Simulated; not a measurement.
# UPb3, a composed functional: a self-consistent calculation at fixed positions

Program: an electronic-structure code (development build), plane waves with its own PAW datasets. The cell matches entry 1522379 of the Crystallography Open Database, at 1.034 times its volume per atom.

## Input

Lengths are in Å, energies in eV and positions fractional. Keys for the starting density, mixing and convergence are left out.

```yaml
crystal:
  lattice:
    - [4.84458108, 0.0, 0.0]
    - [0.0, 4.84458108, 0.0]
    - [0.0, 0.0, 4.84458108]
  atoms:
    - { symbol: U, position: [0.0, 0.0, 0.0], spin: 2.0 }
    - { symbol: Pb, position: [0.0, 0.5, 0.5] }
    - { symbol: Pb, position: [0.5, 0.0, 0.5] }
    - { symbol: Pb, position: [0.5, 0.5, 0.0] }
kpoints:
  mp_grid: { grid: [2, 2, 2], shift: [0, 0, 0] }
magnetization:
  spin_polarized: true
scf:
  occupations: { method: fermi_dirac, width: 0.1304 }
hamiltonian:
  pseudopotentials: { kind: paw }
  xc: { exchange: pbe, correlation: pbe, exx: { coeff: 0.294 } }
basis:
  ecutwfc: 420
```

## Result

The hybrid ran on the mesh above. Its free energy and density were then corrected to a 4×4×4 mesh, by adding the change that a PBE run showed between the two meshes.

- Free energy: -49807.5417 eV per cell, -12451.8854 eV per atom (its zero depends on the PAW datasets)
- Valence electrons: 56
- Spin: collinear
- Total spin moment of the cell: about 2.3 μB

Electrons near each atom are the smooth valence density's integral over a sphere (radii in Å: U 1.40, Pb 1.40). The spheres may overlap, only waves up to 11 Å⁻¹ are summed, and the values aren't ionic charges. The spin moments are the program's own, from other spheres that don't overlap.

| Atom | Electrons | Spin moment, μB |
|---|---|---|
| U 1 | 10.84 | 2.71 |
| Pb 2 | 12.06 | -0.05 |
| Pb 3 | 12.06 | -0.05 |
| Pb 4 | 12.08 | -0.12 |

Long-wave Fourier components of the smooth valence density, as the integral over the cell of the density times exp(-iG·r), in electrons:

| h k l | d, Å | Re | Im |
|---|---|---|---|
| 0 0 1 | 4.845 | -1.25 | 0.00 |
| 0 1 0 | 4.845 | -1.28 | 0.00 |
| 1 0 0 | 4.845 | -1.28 | 0.00 |
| 0 1 1 | 3.426 | -1.93 | 0.00 |
| 0 1 -1 | 3.426 | -1.93 | 0.00 |
| 1 0 1 | 3.426 | -1.93 | 0.00 |
| 1 0 -1 | 3.426 | -1.93 | 0.00 |
| 1 1 0 | 3.426 | -1.90 | 0.00 |
| 1 -1 0 | 3.426 | -1.90 | 0.00 |
| 1 1 1 | 2.797 | 25.7 | 0.00 |
| 1 1 -1 | 2.797 | 25.7 | 0.00 |
| 1 -1 1 | 2.797 | 25.7 | 0.00 |
| 1 -1 -1 | 2.797 | 25.7 | 0.00 |
| 0 0 2 | 2.422 | 20.9 | 0.00 |

This state isn't known to be the ground state. The atoms' spin moments are those before the correction to the finer mesh. An open f shell has many self-consistent states, and a run often ends in a higher one.
